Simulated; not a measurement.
# NaScO2, PBE: a self-consistent calculation at fixed positions

Program: an electronic-structure code (development build), plane waves with its own PAW datasets. The cell is strained, with displaced atoms. It was generated, and needn't be a real material.

## Input

Lengths are in Å, energies in eV and positions fractional. Keys for the starting density, mixing and convergence are left out.

```yaml
crystal:
  lattice:
    - [3.257147, 0.064021, -0.000218]
    - [-1.57313, 2.707867, -0.009564]
    - [-0.037336, -1.845715, 5.569482]
  atoms:
    - { symbol: Na, position: [0.513198, 0.991701, 0.485302] }
    - { symbol: Sc, position: [0.998496, 0.992772, 0.987943] }
    - { symbol: O, position: [0.279623, 0.503665, 0.788444] }
    - { symbol: O, position: [0.742948, 0.500352, 0.200023] }
kpoints:
  mp_grid: { grid: [6, 7, 3], shift: [0.0, 0.5, 0.5] }
magnetization:
  spin_polarized: false
scf:
  occupations: { method: fermi_dirac }
  lower_state_search: "off"
hamiltonian:
  pseudopotentials: { kind: paw }
  xc: pbe
basis:
  ecutwfc: 420
```

## Result

- Free energy: -4763.3925 eV per cell, -1190.8481 eV per atom (its zero depends on the PAW datasets)
- Energy extrapolated to zero smearing: -4763.3925 eV per cell
- Valence electrons: 32
- k-points at the start of the run: 64
- Spin: not polarised

Electrons near each atom are the smooth valence density's integral over a sphere (radii in Å: Na 1.40, Sc 1.40, O 0.95). The spheres may overlap, only waves up to 11 Å⁻¹ are summed, and the values aren't ionic charges.

| Atom | Electrons |
|---|---|
| Na 1 | 8.41 |
| Sc 2 | 9.90 |
| O 3 | 5.69 |
| O 4 | 5.68 |

Long-wave Fourier components of the smooth valence density, as the integral over the cell of the density times exp(-iG·r), in electrons:

| h k l | d, Å | Re | Im |
|---|---|---|---|
| 0 0 1 | 5.563 | 4.07 | 0.04 |
| 1 0 0 | 2.806 | -1.54 | 0.67 |
| 0 0 2 | 2.781 | 4.86 | 1.55 |
| 1 -1 0 | 2.712 | 0.31 | 0.60 |
| 0 1 -1 | 2.705 | -2.92 | 0.19 |
| 1 0 -1 | 2.699 | 3.69 | -0.59 |
| 1 -1 1 | 2.615 | 4.22 | 0.12 |
| 0 1 0 | 2.596 | 3.61 | 0.68 |
| 1 0 1 | 2.349 | 17.8 | 0.24 |
| 0 1 -2 | 2.297 | 16.8 | -1.81 |
| 1 -1 -1 | 2.293 | 17.6 | -2.53 |
| 1 0 -2 | 2.171 | -3.80 | 1.26 |
| 1 -1 2 | 2.126 | -5.19 | 0.18 |
| 0 1 1 | 2.110 | -2.98 | -0.31 |

This state isn't known to be the ground state.
